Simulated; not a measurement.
# Na2Fe2F6, r2SCAN: a self-consistent calculation at fixed positions

Program: an electronic-structure code (development build), plane waves with its own PAW datasets. The cell is a slab in vacuum. It was generated, and needn't be a real material.

## Input

Lengths are in Å, energies in eV and positions fractional. Keys for the starting density, mixing and convergence are left out.

```yaml
crystal:
  lattice:
    - [3.11566, 0.0, 0.0]
    - [1.444789, 5.095436, 0.0]
    - [0.0, 0.0, 23.043343]
  atoms:
    - { symbol: Na, position: [0.95243, 0.524632, 0.63090654] }
    - { symbol: Na, position: [0.351975, 0.49902, 0.47078256] }
    - { symbol: Fe, position: [0.025829, 0.009818, 0.38811966] }
    - { symbol: Fe, position: [0.129076, 0.009681, 0.54934442] }
    - { symbol: F, position: [0.270554, 0.857626, 0.63112991] }
    - { symbol: F, position: [0.001729, 0.173879, 0.47102623] }
    - { symbol: F, position: [0.65334, 0.740255, 0.4075266] }
    - { symbol: F, position: [0.528072, 0.267996, 0.57056709] }
    - { symbol: F, position: [0.400556, 0.258266, 0.36887009] }
    - { symbol: F, position: [0.738335, 0.74086, 0.53049082] }
kpoints:
  mp_grid: { grid: [6, 4, 1], shift: [0.0, 0.0, 0.0] }
magnetization:
  spin_polarized: false
scf:
  occupations: { method: fermi_dirac, width: 0.0815 }
  lower_state_search: "off"
hamiltonian:
  pseudopotentials: { kind: paw }
  xc: r2scan
efield:
  axis: 3
  dipole_correction: true
basis:
  ecutwfc: 500
```

## Result

- Free energy: -16810.4011 eV per cell, -1681.0401 eV per atom (its zero depends on the PAW datasets)
- Energy extrapolated to zero smearing: -16810.4000 eV per cell
- Valence electrons: 92
- k-points at the start of the run: 14
- Spin: not polarised

Electrons near each atom are the smooth valence density's integral over a sphere (radii in Å: Na 1.40, Fe 1.40, F 0.96). The spheres may overlap, only waves up to 11 Å⁻¹ are summed, and the values aren't ionic charges.

| Atom | Electrons |
|---|---|
| Na 1 | 8.26 |
| Na 2 | 8.35 |
| Fe 3 | 15.26 |
| Fe 4 | 15.50 |
| F 5 | 6.71 |
| F 6 | 6.74 |
| F 7 | 6.70 |
| F 8 | 6.72 |
| F 9 | 6.69 |
| F 10 | 6.72 |

Long-wave Fourier components of the smooth valence density, as its integral over the cell times exp(-iG·r), in electrons:

| h k l | d, Å | Re | Im |
|---|---|---|---|
| 0 0 1 | 23.043 | -77.5 | -1.31 |
| 0 0 2 | 11.522 | 41.6 | 1.56 |
| 0 0 3 | 7.681 | -3.18 | 0.14 |
| 0 0 4 | 5.761 | -20.2 | -4.15 |
| 0 1 0 | 5.095 | 17.4 | -1.14 |
| 0 1 1 | 4.975 | -20.6 | -4.77 |
| 0 1 -1 | 4.975 | -9.02 | 7.36 |
| 0 1 2 | 4.660 | 14.8 | 5.36 |
| 0 1 -2 | 4.660 | 1.37 | -8.72 |
| 0 0 5 | 4.609 | 21.7 | 9.69 |
| 0 1 3 | 4.246 | -1.50 | 1.19 |
| 0 1 -3 | 4.246 | 2.12 | 2.87 |
| 0 0 6 | 3.841 | -7.85 | -14.6 |
| 0 1 4 | 3.817 | -12.3 | -12.4 |

This state isn't known to be the ground state.
